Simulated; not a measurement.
# Ba2O6TbSb, PBE: a self-consistent calculation at fixed positions

Program: an electronic-structure code (development build), plane waves with its own PAW datasets. The cell is strained, with displaced atoms. It was generated, and needn't be a real material.

## Input

Lengths are in Å, energies in eV and positions fractional. Keys for the starting density, mixing and convergence are left out.

```yaml
crystal:
  lattice:
    - [-0.006042, 4.13311, 4.130536]
    - [4.13416, -0.00301, 4.127503]
    - [4.133517, 4.129435, -0.002368]
  atoms:
    - { symbol: Ba, position: [0.234153, 0.253231, 0.258941] }
    - { symbol: Ba, position: [0.737856, 0.753601, 0.764779] }
    - { symbol: O, position: [0.760667, 0.236936, 0.229276] }
    - { symbol: O, position: [0.229399, 0.753103, 0.249259] }
    - { symbol: O, position: [0.228756, 0.778418, 0.741294] }
    - { symbol: O, position: [0.747101, 0.226671, 0.788338] }
    - { symbol: O, position: [0.228186, 0.222809, 0.780229] }
    - { symbol: O, position: [0.787286, 0.749189, 0.242344] }
    - { symbol: Tb, position: [0.512111, 0.494215, 0.484454] }
    - { symbol: Sb, position: [0.981329, 0.023569, 0.989482] }
kpoints:
  mp_grid: { grid: [4, 4, 4], shift: [0.5, 0.5, 0.5] }
magnetization:
  spin_polarized: false
scf:
  occupations: { method: fermi_dirac }
  lower_state_search: "off"
hamiltonian:
  pseudopotentials: { kind: paw }
  xc: pbe
basis:
  ecutwfc: 420
```

## Result

- Free energy: -31735.9009 eV per cell, -3173.5901 eV per atom (its zero depends on the PAW datasets)
- Energy extrapolated to zero smearing: -31735.4654 eV per cell
- Valence electrons: 90
- k-points at the start of the run: 32
- Spin: not polarised

Electrons near each atom are the smooth valence density's integral over a sphere (radii in Å: Ba 1.40, O 0.95, Tb 1.40, Sb 1.40). The spheres may overlap, only waves up to 11 Å⁻¹ are summed, and the values aren't ionic charges.

| Atom | Electrons |
|---|---|
| Ba 1 | 7.40 |
| Ba 2 | 7.40 |
| O 3 | 5.83 |
| O 4 | 5.71 |
| O 5 | 5.71 |
| O 6 | 5.86 |
| O 7 | 5.81 |
| O 8 | 5.77 |
| Tb 9 | 17.25 |
| Sb 10 | 14.65 |

Long-wave Fourier components of the smooth valence density, as its integral over the cell times exp(-iG·r), in electrons:

| h k l | d, Å | Re | Im |
|---|---|---|---|
| 1 0 0 | 4.778 | 0.27 | 2.41 |
| 0 1 0 | 4.773 | -0.44 | -2.09 |
| 0 0 1 | 4.772 | -0.26 | -0.95 |
| 1 1 1 | 4.768 | -0.53 | -0.42 |
| 0 1 1 | 4.137 | 24.6 | 1.21 |
| 1 0 1 | 4.133 | 24.4 | 2.65 |
| 1 1 0 | 4.130 | 24.9 | -0.74 |
| 1 -1 0 | 2.926 | 17.3 | -0.34 |
| 1 0 -1 | 2.925 | 17.6 | 1.55 |
| 2 1 1 | 2.922 | 18.0 | 2.45 |
| 1 1 2 | 2.921 | 17.7 | 0.55 |
| 0 1 -1 | 2.921 | 17.8 | -6.43 |
| 1 2 1 | 2.921 | 17.8 | -0.09 |
| 1 -1 -1 | 2.496 | -2.57 | 3.52 |

This state isn't known to be the ground state.
